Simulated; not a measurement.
# Al11Sc4, a composed functional: a self-consistent calculation at fixed positions

Program: an electronic-structure code (development build), plane waves with its own PAW datasets. The cell is a known structure type with other elements put in, at an estimated volume. It was generated, and needn't be a real material.

## Input

Lengths are in Å, energies in eV and positions fractional. Keys for the starting density, mixing and convergence are left out.

```yaml
crystal:
  lattice:
    - [5.270657, 0.0, 0.0]
    - [-2.389671, 8.868814, 0.0]
    - [-0.949515, -0.194451, 5.134458]
  atoms:
    - { symbol: Al, position: [0.7196, 0.3702, 0.1802] }
    - { symbol: Al, position: [0.2804, 0.6298, 0.8198] }
    - { symbol: Al, position: [0.0, 0.0, 0.0] }
    - { symbol: Al, position: [0.8932, 0.1242, 0.4833] }
    - { symbol: Al, position: [0.1068, 0.8758, 0.5167] }
    - { symbol: Sc, position: [0.85543, 0.39943, 0.69743] }
    - { symbol: Sc, position: [0.14457, 0.60057, 0.30257] }
    - { symbol: Al, position: [0.1705, 0.3214, 0.0547] }
    - { symbol: Al, position: [0.8295, 0.6786, 0.9453] }
    - { symbol: Al, position: [0.5327, 0.1255, 0.8439] }
    - { symbol: Al, position: [0.4673, 0.8745, 0.1561] }
    - { symbol: Sc, position: [0.38915, 0.13307, 0.33365] }
    - { symbol: Sc, position: [0.61085, 0.86693, 0.66635] }
    - { symbol: Al, position: [0.3316, 0.3717, 0.5738] }
    - { symbol: Al, position: [0.6684, 0.6283, 0.4262] }
kpoints:
  mp_grid: { grid: [4, 2, 4], shift: [0.5, 0.5, 0.0] }
magnetization:
  spin_polarized: false
scf:
  occupations: { method: fermi_dirac }
  lower_state_search: "off"
hamiltonian:
  pseudopotentials: { kind: paw }
  xc:
    exchange: { pbe: { weight: 1.0, kappa: 0.725, mu: 0.2129 } }
    correlation: pbesol
basis:
  ecutwfc: 420
```

## Result

- Free energy: -14462.9045 eV per cell, -964.1936 eV per atom (its zero depends on the PAW datasets)
- Energy extrapolated to zero smearing: -14462.7337 eV per cell
- Valence electrons: 77
- k-points at the start of the run: 16
- Spin: not polarised

Electrons near each atom are the smooth valence density's integral over a sphere (radii in Å: Al 1.40, Sc 1.40). The spheres may overlap, only waves up to 11 Å⁻¹ are summed, and the values aren't ionic charges.

| Atom | Electrons |
|---|---|
| Al 1 | 2.38 |
| Al 2 | 2.38 |
| Al 3 | 2.29 |
| Al 4 | 2.23 |
| Al 5 | 2.23 |
| Sc 6 | 10.04 |
| Sc 7 | 10.04 |
| Al 8 | 2.32 |
| Al 9 | 2.32 |
| Al 10 | 2.24 |
| Al 11 | 2.24 |
| Sc 12 | 10.18 |
| Sc 13 | 10.18 |
| Al 14 | 2.36 |
| Al 15 | 2.36 |

Long-wave Fourier components of the smooth valence density, as its integral over the cell times exp(-iG·r), in electrons:

| h k l | d, Å | Re | Im |
|---|---|---|---|
| 0 1 0 | 8.863 | -2.27 | 0.00 |
| 0 0 1 | 5.135 | -12.9 | 0.00 |
| 1 0 0 | 5.001 | -2.34 | 0.00 |
| 1 -1 0 | 4.947 | -15.1 | 0.00 |
| 0 1 -1 | 4.518 | 0.93 | 0.00 |
| 0 2 0 | 4.431 | 2.66 | 0.00 |
| 0 1 1 | 4.372 | -2.81 | 0.00 |
| 1 0 -1 | 3.969 | 21.3 | 0.00 |
| 1 1 0 | 3.936 | -15.0 | 0.00 |
| 1 -1 -1 | 3.891 | 13.2 | 0.00 |
| 1 -2 0 | 3.857 | 23.1 | 0.00 |
| 0 2 -1 | 3.419 | 21.8 | 0.00 |
| 1 1 -1 | 3.402 | -6.96 | 0.00 |
| 1 -1 1 | 3.305 | -4.95 | 0.00 |

This state isn't known to be the ground state.
